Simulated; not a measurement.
# RbVF3, PBEsol with spin-orbit coupling: a self-consistent calculation at fixed positions

Program: an electronic-structure code (development build), plane waves with its own PAW datasets. The cell is a crystal's, with a point defect. It was generated, and needn't be a real material.

## Input

Lengths are in Å, energies in eV and positions fractional. Keys for the starting density, mixing and convergence are left out.

```yaml
crystal:
  lattice:
    - [4.17946, -0.059697, 0.040472]
    - [-0.059697, 4.270326, 0.084634]
    - [0.040472, 0.084634, 4.100124]
  atoms:
    - { symbol: Rb, position: [0.997765, 0.986873, 0.984105] }
    - { symbol: V, position: [0.492208, 0.492838, 0.987453], spin: 2, spin_axis: [-0.65543, -0.73929, 0.15447] }
    - { symbol: F, position: [0.990867, 0.481464, 0.486025] }
    - { symbol: F, position: [0.512135, 0.005326, 0.49752] }
    - { symbol: F, position: [0.513321, 0.499283, 0.493096] }
kpoints:
  mp_grid: { grid: [4, 4, 5], shift: [0.5, 0.0, 0.0] }
magnetization:
  noncollinear: true
  spin_orbit: true
scf:
  occupations: { method: fermi_dirac, width: 0.027 }
hamiltonian:
  pseudopotentials: { kind: paw_fr }
  xc: pbesol
basis:
  ecutwfc: 420
```

## Result

- Free energy: -8500.7403 eV per cell, -1700.1481 eV per atom (its zero depends on the PAW datasets)
- Energy extrapolated to zero smearing: -8500.7341 eV per cell
- Valence electrons: 43
- k-points at the start of the run: 80
- Spin: spinor wavefunctions
- Total spin moment of the cell: about (-1.5, -2.6, -0.2) μB

Electrons near each atom are the smooth valence density's integral over a sphere (radii in Å: Rb 1.40, V 1.40, F 0.96). The spheres may overlap, only waves up to 11 Å⁻¹ are summed, and the values aren't ionic charges. The spin moments are the program's own, under a smooth weight round each atom that overlaps its neighbours', so an atom can show some of a neighbour's spin and they needn't add up to the total.

| Atom | Electrons | Spin moment (x, y, z), μB |
|---|---|---|
| Rb 1 | 7.52 | -0.04, -0.06, -0.01 |
| V 2 | 11.78 | -1.26, -2.19, -0.17 |
| F 3 | 6.63 | 0.04, 0.06, 0.01 |
| F 4 | 6.63 | 0.01, 0.02, 0.00 |
| F 5 | 6.66 | 0.02, 0.04, 0.00 |

Long-wave Fourier components of the smooth valence density, as its integral over the cell times exp(-iG·r), in electrons:

| h k l | d, Å | Re | Im |
|---|---|---|---|
| 0 1 0 | 4.266 | -10.3 | -0.93 |
| 1 0 0 | 4.178 | -10.3 | 0.93 |
| 0 0 1 | 4.097 | -3.29 | 0.43 |
| 1 -1 0 | 3.029 | 6.90 | -0.14 |
| 0 1 1 | 3.017 | 1.11 | 1.20 |
| 1 0 1 | 2.955 | 1.28 | -1.93 |
| 1 1 0 | 2.943 | 6.72 | 0.40 |
| 0 1 -1 | 2.897 | 1.07 | 0.42 |
| 1 0 -1 | 2.896 | 1.04 | -1.07 |
| 1 -1 -1 | 2.452 | 15.0 | -1.43 |
| 1 1 1 | 2.440 | 14.6 | 2.76 |
| 1 -1 1 | 2.419 | 14.8 | 0.88 |
| 1 1 -1 | 2.343 | 14.3 | 0.47 |
| 0 2 0 | 2.133 | 20.9 | 1.64 |

This state isn't known to be the ground state.
